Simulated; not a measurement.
# Sr8F15, PBE: a self-consistent calculation at fixed positions

Program: an electronic-structure code (development build), plane waves with its own PAW datasets. The cell is a crystal's, with a point defect. It was generated, and needn't be a real material.

## Input

Lengths are in Å, energies in eV and positions fractional. Keys for the starting density, mixing and convergence are left out.

```yaml
crystal:
  lattice:
    - [0.0, 5.87910448, 5.87910448]
    - [5.87910448, 0.0, 5.87910448]
    - [5.87910448, 5.87910448, 0.0]
  atoms:
    - { symbol: Sr, position: [0.002474637, 0.002474637, 0.002474637], spin: 0.25 }
    - { symbol: Sr, position: [0.002474637, 0.002474637, 0.49257609], spin: 0.25 }
    - { symbol: Sr, position: [0.002474637, 0.49257609, 0.002474637], spin: 0.25 }
    - { symbol: Sr, position: [0.0, 0.5, 0.5] }
    - { symbol: Sr, position: [0.49257609, 0.002474637, 0.002474637], spin: 0.25 }
    - { symbol: Sr, position: [0.5, 0.0, 0.5] }
    - { symbol: Sr, position: [0.5, 0.5, 0.0] }
    - { symbol: Sr, position: [0.5, 0.5, 0.5] }
    - { symbol: F, position: [0.125, 0.125, 0.125] }
    - { symbol: F, position: [0.125, 0.125, 0.625] }
    - { symbol: F, position: [0.125, 0.625, 0.125] }
    - { symbol: F, position: [0.125, 0.625, 0.625] }
    - { symbol: F, position: [0.625, 0.125, 0.125] }
    - { symbol: F, position: [0.625, 0.125, 0.625] }
    - { symbol: F, position: [0.625, 0.625, 0.125] }
    - { symbol: F, position: [0.625, 0.625, 0.625] }
    - { symbol: F, position: [0.375, 0.375, 0.375] }
    - { symbol: F, position: [0.375, 0.375, 0.875] }
    - { symbol: F, position: [0.375, 0.875, 0.375] }
    - { symbol: F, position: [0.375, 0.875, 0.875] }
    - { symbol: F, position: [0.875, 0.375, 0.375] }
    - { symbol: F, position: [0.875, 0.375, 0.875] }
    - { symbol: F, position: [0.875, 0.875, 0.375] }
kpoints:
  mp_grid: { grid: [3, 3, 3], shift: [0.0, 0.0, 0.0] }
magnetization:
  spin_polarized: true
scf:
  occupations: { method: gaussian, width: 0.0728 }
hamiltonian:
  pseudopotentials: { kind: paw }
  xc: pbe
basis:
  ecutwfc: 420
```

## Result

- Free energy: -40525.4893 eV per cell, -1761.9778 eV per atom (its zero depends on the PAW datasets)
- Energy extrapolated to zero smearing: -40525.4893 eV per cell
- Valence electrons: 185
- k-points at the start of the run: 4
- Spin: collinear
- Total spin moment of the cell: about 1.0 μB

Electrons near each atom are the smooth valence density's integral over a sphere (radii in Å: Sr 1.40, F 0.96). The spheres may overlap, only waves up to 11 Å⁻¹ are summed, and the values aren't ionic charges. The spin moments are the program's own, from other spheres that don't overlap.

| Atom | Electrons | Spin moment, μB |
|---|---|---|
| Sr 1 | 8.03 | 0.02 |
| Sr 2 | 8.03 | 0.02 |
| Sr 3 | 8.03 | 0.02 |
| Sr 4 | 8.03 | 0.00 |
| Sr 5 | 8.03 | 0.02 |
| Sr 6 | 8.03 | 0.00 |
| Sr 7 | 8.03 | 0.00 |
| Sr 8 | 8.03 | 0.00 |
| F 9 | 6.73 | 0.01 |
| F 10 | 6.71 | 0.01 |
| F 11 | 6.71 | 0.01 |
| F 12 | 6.71 | 0.01 |
| F 13 | 6.71 | 0.01 |
| F 14 | 6.71 | 0.01 |
| F 15 | 6.71 | 0.01 |
| F 16 | 6.71 | 0.00 |
| F 17 | 6.72 | 0.00 |
| F 18 | 6.72 | 0.00 |
| F 19 | 6.72 | 0.00 |
| F 20 | 6.72 | 0.00 |
| F 21 | 6.72 | 0.00 |
| F 22 | 6.72 | 0.00 |
| F 23 | 6.72 | 0.00 |

Long-wave Fourier components of the smooth valence density, as its integral over the cell times exp(-iG·r), in electrons:

| h k l | d, Å | Re | Im |
|---|---|---|---|
| 0 0 1 | 6.789 | -4.73 | -5.45 |
| 0 1 0 | 6.789 | -4.73 | -5.45 |
| 1 0 0 | 6.789 | -4.73 | -5.45 |
| 1 1 1 | 6.789 | 4.73 | -5.45 |
| 0 1 1 | 5.879 | 0.00 | -7.51 |
| 1 0 1 | 5.879 | 0.00 | -7.51 |
| 1 1 0 | 5.879 | 0.00 | -7.51 |
| 1 2 1 | 4.157 | 6.15 | 0.00 |
| 2 1 1 | 4.157 | 6.15 | 0.00 |
| 0 1 -1 | 4.157 | -6.15 | 0.00 |
| 1 0 -1 | 4.157 | -6.15 | 0.00 |
| 1 1 2 | 4.157 | 6.15 | 0.00 |
| 1 -1 0 | 4.157 | -6.15 | 0.00 |
| 0 1 2 | 3.545 | 4.12 | -4.35 |

This state isn't known to be the ground state.
